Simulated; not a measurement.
# VF3K, r2SCAN: a self-consistent calculation at fixed positions

Program: an electronic-structure code (development build), plane waves with its own PAW datasets. The cell is strained, with displaced atoms. It was generated, and needn't be a real material.

## Input

Lengths are in Å, energies in eV and positions fractional. Keys for the starting density, mixing and convergence are left out.

```yaml
crystal:
  lattice:
    - [4.344677, -0.014344, 0.019073]
    - [-0.014344, 4.14281, -0.009183]
    - [0.019073, -0.009183, 4.247775]
  atoms:
    - { symbol: V, position: [0.49467, 0.496867, 0.494522] }
    - { symbol: F, position: [0.51297, 0.478506, 0.012681] }
    - { symbol: F, position: [0.979713, 0.488966, 0.495721] }
    - { symbol: F, position: [0.477952, 0.012103, 0.499367] }
    - { symbol: K, position: [0.996409, 0.992276, 0.977964] }
kpoints:
  mp_grid: { grid: [4, 4, 4], shift: [0.5, 0.0, 0.5] }
magnetization:
  spin_polarized: false
scf:
  occupations: { method: gaussian, width: 0.1418 }
  lower_state_search: "off"
hamiltonian:
  pseudopotentials: { kind: paw }
  xc: r2scan
basis:
  ecutwfc: 500
```

## Result

- Free energy: -6892.7807 eV per cell, -1378.5561 eV per atom (its zero depends on the PAW datasets)
- Energy extrapolated to zero smearing: -6892.7352 eV per cell
- Valence electrons: 43
- k-points at the start of the run: 32
- Spin: not polarised

Electrons near each atom are the smooth valence density's integral over a sphere (radii in Å: V 1.40, F 0.96, K 1.40). The spheres may overlap, only waves up to 11 Å⁻¹ are summed, and the values aren't ionic charges.

| Atom | Electrons |
|---|---|
| V 1 | 12.12 |
| F 2 | 6.73 |
| F 3 | 6.72 |
| F 4 | 6.74 |
| K 5 | 7.81 |

Long-wave Fourier components of the smooth valence density, as its integral over the cell times exp(-iG·r), in electrons:

| h k l | d, Å | Re | Im |
|---|---|---|---|
| 1 0 0 | 4.345 | -9.90 | 0.26 |
| 0 0 1 | 4.248 | -9.97 | -0.15 |
| 0 1 0 | 4.143 | -9.82 | -1.64 |
| 1 0 1 | 3.051 | 7.96 | 2.23 |
| 1 0 -1 | 3.024 | 7.84 | -0.41 |
| 1 -1 0 | 3.008 | 7.88 | -2.72 |
| 1 1 0 | 2.988 | 7.91 | -0.33 |
| 0 1 -1 | 2.972 | 7.92 | -1.08 |
| 0 1 1 | 2.959 | 7.67 | 2.00 |
| 1 -1 1 | 2.466 | 11.1 | 0.16 |
| 1 1 1 | 2.447 | 11.2 | 1.48 |
| 1 -1 -1 | 2.444 | 11.2 | 0.00 |
| 1 1 -1 | 2.441 | 11.2 | 1.34 |
| 2 0 0 | 2.172 | 22.4 | 2.17 |

This state isn't known to be the ground state.
